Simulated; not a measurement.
# IrLa2Ge8, PBE: a self-consistent calculation at fixed positions

Program: an electronic-structure code (development build), plane waves with its own PAW datasets. The cell is a known structure type with other elements put in, then strained and with its atoms displaced. It was generated, and needn't be a real material.

## Input

Lengths are in Å, energies in eV and positions fractional. Keys for the starting density, mixing and convergence are left out.

```yaml
crystal:
  lattice:
    - [4.411957, -0.003495, 0.00244]
    - [-0.003495, 4.403606, 0.004364]
    - [0.006382, 0.011418, 11.552695]
  atoms:
    - { symbol: Ir, position: [0.993221, 0.979113, 0.517677] }
    - { symbol: La, position: [0.99288, 0.941435, 0.807788] }
    - { symbol: La, position: [0.060667, 0.995862, 0.202388] }
    - { symbol: Ge, position: [0.463997, 0.999576, 0.994249] }
    - { symbol: Ge, position: [0.031156, 0.494174, 0.023858] }
    - { symbol: Ge, position: [0.11291, 0.489166, 0.628506] }
    - { symbol: Ge, position: [0.55733, 0.981169, 0.604882] }
    - { symbol: Ge, position: [0.952455, 0.443955, 0.375713] }
    - { symbol: Ge, position: [0.567276, 0.015286, 0.392589] }
    - { symbol: Ge, position: [0.541337, 0.487378, 0.796206] }
    - { symbol: Ge, position: [0.475545, 0.490767, 0.192985] }
kpoints:
  mp_grid: { grid: [4, 4, 2], shift: [0.5, 0.0, 0.0] }
magnetization:
  spin_polarized: false
scf:
  occupations: { method: fermi_dirac }
  lower_state_search: "off"
hamiltonian:
  pseudopotentials: { kind: paw }
  xc: pbe
basis:
  ecutwfc: 420
```

## Result

- Free energy: -58797.2963 eV per cell, -5345.2088 eV per atom (its zero depends on the PAW datasets)
- Energy extrapolated to zero smearing: -58797.2204 eV per cell
- Valence electrons: 151
- k-points at the start of the run: 16
- Spin: not polarised

Electrons near each atom are the smooth valence density's integral over a sphere (radii in Å: Ir 1.40, La 1.40, Ge 1.40). The spheres may overlap, only waves up to 11 Å⁻¹ are summed, and the values aren't ionic charges.

| Atom | Electrons |
|---|---|
| Ir 1 | 16.37 |
| La 2 | 8.37 |
| La 3 | 8.42 |
| Ge 4 | 12.78 |
| Ge 5 | 12.77 |
| Ge 6 | 12.98 |
| Ge 7 | 13.42 |
| Ge 8 | 12.96 |
| Ge 9 | 13.16 |
| Ge 10 | 12.85 |
| Ge 11 | 12.89 |

Long-wave Fourier components of the smooth valence density, as its integral over the cell times exp(-iG·r), in electrons:

| h k l | d, Å | Re | Im |
|---|---|---|---|
| 0 0 1 | 11.553 | -14.3 | 0.44 |
| 0 0 2 | 5.776 | 11.3 | -6.41 |
| 1 0 0 | 4.412 | 1.93 | -0.55 |
| 0 1 0 | 4.404 | 3.42 | -2.17 |
| 1 0 1 | 4.123 | -12.1 | -11.4 |
| 1 0 -1 | 4.120 | -13.8 | -7.84 |
| 0 1 1 | 4.117 | -23.5 | 3.29 |
| 0 1 -1 | 4.112 | -12.3 | -0.49 |
| 0 0 3 | 3.851 | 6.63 | -0.92 |
| 1 0 2 | 3.508 | 0.02 | -3.38 |
| 0 1 2 | 3.505 | 29.8 | 4.35 |
| 1 0 -2 | 3.504 | 29.2 | 0.91 |
| 0 1 -2 | 3.499 | 21.5 | -2.55 |
| 1 -1 0 | 3.119 | -16.9 | 9.00 |

This state isn't known to be the ground state.
